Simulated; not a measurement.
# Sn3Y, LDA: a self-consistent calculation at fixed positions

Program: an electronic-structure code (development build), plane waves with its own PAW datasets. The cell is a known structure type with other elements put in, then strained and with its atoms displaced. It was generated, and needn't be a real material.

## Input

Lengths are in Å, energies in eV and positions fractional. Keys for the starting density, mixing and convergence are left out.

```yaml
crystal:
  lattice:
    - [4.791613, -0.039903, -0.011701]
    - [-0.039903, 4.724197, 0.029481]
    - [-0.011701, 0.029481, 4.785533]
  atoms:
    - { symbol: Sn, position: [0.996813, 0.506023, 0.496485] }
    - { symbol: Sn, position: [0.505788, 0.98448, 0.507641] }
    - { symbol: Sn, position: [0.492916, 0.508887, 0.99527] }
    - { symbol: "Y", position: [0.997834, 0.01125, 0.003443] }
kpoints:
  mp_grid: { grid: [4, 4, 4], shift: [0.0, 0.0, 0.5] }
magnetization:
  spin_polarized: false
scf:
  occupations: { method: gaussian, width: 0.0165 }
  lower_state_search: "off"
hamiltonian:
  pseudopotentials: { kind: paw }
  xc: lda
basis:
  ecutwfc: 420
```

## Result

- Free energy: -21385.9327 eV per cell, -5346.4832 eV per atom (its zero depends on the PAW datasets)
- Energy extrapolated to zero smearing: -21385.9323 eV per cell
- Valence electrons: 53
- k-points at the start of the run: 32
- Spin: not polarised

Electrons near each atom are the smooth valence density's integral over a sphere (radii in Å: Sn 1.40, Y 1.40). The spheres may overlap, only waves up to 11 Å⁻¹ are summed, and the values aren't ionic charges.

| Atom | Electrons |
|---|---|
| Sn 1 | 12.22 |
| Sn 2 | 12.22 |
| Sn 3 | 12.24 |
| Y 4 | 8.81 |

Long-wave Fourier components of the smooth valence density, as its integral over the cell times exp(-iG·r), in electrons:

| h k l | d, Å | Re | Im |
|---|---|---|---|
| 1 0 0 | 4.791 | -3.18 | 0.24 |
| 0 0 1 | 4.785 | -3.17 | 0.44 |
| 0 1 0 | 4.723 | -3.25 | 1.53 |
| 1 0 -1 | 3.394 | -3.14 | 0.20 |
| 1 -1 0 | 3.392 | -3.07 | 2.08 |
| 0 1 1 | 3.382 | -3.14 | -0.89 |
| 1 0 1 | 3.378 | -3.14 | -1.84 |
| 0 1 -1 | 3.341 | -3.04 | -1.34 |
| 1 1 0 | 3.336 | -3.13 | -0.81 |
| 1 -1 -1 | 2.783 | 27.5 | 0.66 |
| 1 -1 1 | 2.752 | 27.0 | 0.51 |
| 1 1 1 | 2.744 | 27.1 | -0.10 |
| 1 1 -1 | 2.730 | 26.9 | 0.05 |
| 2 0 0 | 2.396 | 23.3 | 0.47 |

This state isn't known to be the ground state.
